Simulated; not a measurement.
# Cu2F4, r2SCAN +U: a self-consistent calculation at fixed positions

Program: an electronic-structure code (development build), plane waves with its own PAW datasets. The cell is a known structure type with other elements put in, at an estimated volume. It was generated, and needn't be a real material.

## Input

Lengths are in Å, energies in eV and positions fractional. Keys for the starting density, mixing and convergence are left out.

```yaml
crystal:
  lattice:
    - [4.69134724, 0.0, 0.0]
    - [0.0, 4.69134724, 0.0]
    - [0.0, 0.0, 3.08386497]
  atoms:
    - { symbol: Cu, position: [0.0, 0.0, 0.0], spin: 1.0 }
    - { symbol: Cu, position: [0.5, 0.5, 0.5], spin: -1.0 }
    - { symbol: F, position: [0.304, 0.304, 0.0] }
    - { symbol: F, position: [0.696, 0.696, 0.0] }
    - { symbol: F, position: [0.804, 0.196, 0.5] }
    - { symbol: F, position: [0.196, 0.804, 0.5] }
kpoints:
  mp_grid: { grid: [4, 4, 6], shift: [0.5, 0.5, 0.0] }
magnetization:
  spin_polarized: true
scf:
  occupations: { method: fermi_dirac, width: 0.0182 }
hamiltonian:
  pseudopotentials: { kind: paw }
  xc: r2scan
  hubbard:
    sites: [{ species: Cu, l: d, u_eff: 6.54 }]
    projectors: all-electron-ortho-atomic
basis:
  ecutwfc: 500
```

## Result

- Free energy: -16499.1087 eV per cell, -2749.8515 eV per atom (its zero depends on the PAW datasets)
- Energy extrapolated to zero smearing: -16499.1087 eV per cell
- Valence electrons: 66
- k-points at the start of the run: 48 (the crystal's symmetry wasn't imposed)
- Spin: collinear
- Total spin moment of the cell: about 0.0 μB

Electrons near each atom are the smooth valence density's integral over a sphere (radii in Å: Cu 1.40, F 0.96). The spheres may overlap, only waves up to 11 Å⁻¹ are summed, and the values aren't ionic charges. The spin moments are the program's own, from other spheres that don't overlap.

| Atom | Electrons | Spin moment, μB |
|---|---|---|
| Cu 1 | 18.66 | 0.88 |
| Cu 2 | 18.66 | -0.88 |
| F 3 | 6.77 | 0.02 |
| F 4 | 6.77 | 0.02 |
| F 5 | 6.77 | -0.02 |
| F 6 | 6.77 | -0.02 |

Long-wave Fourier components of the smooth valence density, as its integral over the cell times exp(-iG·r), in electrons:

| h k l | d, Å | Re | Im |
|---|---|---|---|
| 1 1 0 | 3.317 | 32.3 | 0.00 |
| 1 -1 0 | 3.317 | 32.3 | 0.00 |
| 0 1 1 | 2.577 | 20.0 | 0.00 |
| 0 1 -1 | 2.577 | 20.0 | 0.00 |
| 1 0 1 | 2.577 | 20.0 | 0.00 |
| 1 0 -1 | 2.577 | 20.0 | 0.00 |
| 0 2 0 | 2.346 | 10.9 | 0.00 |
| 2 0 0 | 2.346 | 10.9 | 0.00 |
| 1 1 1 | 2.259 | -16.0 | 0.00 |
| 1 1 -1 | 2.259 | -16.0 | 0.00 |
| 1 -1 1 | 2.259 | 16.0 | 0.00 |
| 1 -1 -1 | 2.259 | 16.0 | 0.00 |
| 1 2 0 | 2.098 | 10.1 | 0.00 |
| 1 -2 0 | 2.098 | -10.1 | 0.00 |

This state isn't known to be the ground state.
